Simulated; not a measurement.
# S2Si2Zr2, revPBE: a self-consistent calculation at fixed positions

Program: an electronic-structure code (development build), plane waves with its own PAW datasets. The cell is strained, with displaced atoms. It was generated, and needn't be a real material.

## Input

Lengths are in Å, energies in eV and positions fractional. Keys for the starting density, mixing and convergence are left out.

```yaml
crystal:
  lattice:
    - [3.419508, -0.009847, 0.040989]
    - [-0.009847, 3.560608, 0.006496]
    - [0.093162, 0.014765, 8.349131]
  atoms:
    - { symbol: S, position: [0.989251, 0.505741, 0.602727] }
    - { symbol: S, position: [0.513035, 0.982122, 0.382517] }
    - { symbol: Si, position: [0.006862, 0.97603, 0.005706] }
    - { symbol: Si, position: [0.47951, 0.501559, 0.985207] }
    - { symbol: Zr, position: [0.015534, 0.517489, 0.285005] }
    - { symbol: Zr, position: [0.509869, 0.015719, 0.718432] }
kpoints:
  mp_grid: { grid: [5, 5, 2], shift: [0.5, 0.0, 0.5] }
magnetization:
  spin_polarized: false
scf:
  occupations: { method: fermi_dirac, width: 0.0105 }
  lower_state_search: "off"
hamiltonian:
  pseudopotentials: { kind: paw }
  xc: revpbe
basis:
  ecutwfc: 420
```

## Result

- Free energy: -11469.0073 eV per cell, -1911.5012 eV per atom (its zero depends on the PAW datasets)
- Energy extrapolated to zero smearing: -11469.0073 eV per cell
- Valence electrons: 44
- k-points at the start of the run: 25
- Spin: not polarised

Electrons near each atom are the smooth valence density's integral over a sphere (radii in Å: S 1.32, Si 1.40, Zr 1.40). The spheres may overlap, only waves up to 11 Å⁻¹ are summed, and the values aren't ionic charges.

| Atom | Electrons |
|---|---|
| S 1 | 5.55 |
| S 2 | 5.58 |
| Si 3 | 3.58 |
| Si 4 | 3.59 |
| Zr 5 | 10.13 |
| Zr 6 | 10.08 |

Long-wave Fourier components of the smooth valence density, as its integral over the cell times exp(-iG·r), in electrons:

| h k l | d, Å | Re | Im |
|---|---|---|---|
| 0 0 1 | 8.347 | -5.92 | -0.14 |
| 0 0 2 | 4.174 | -9.10 | 0.70 |
| 0 1 0 | 3.561 | -0.03 | 0.87 |
| 1 0 0 | 3.419 | -0.01 | -0.03 |
| 0 1 1 | 3.279 | 1.85 | 8.49 |
| 0 1 -1 | 3.271 | -1.21 | -8.75 |
| 1 0 1 | 3.190 | -1.24 | -9.31 |
| 1 0 -1 | 3.138 | 0.64 | 8.12 |
| 0 0 3 | 2.783 | 10.0 | 0.26 |
| 0 1 2 | 2.714 | -1.12 | 0.06 |
| 0 1 -2 | 2.704 | 0.12 | 0.23 |
| 1 0 2 | 2.675 | 0.83 | -0.16 |
| 1 0 -2 | 2.615 | 0.17 | 0.19 |
| 1 -1 0 | 2.473 | -11.6 | -0.10 |

This state isn't known to be the ground state.
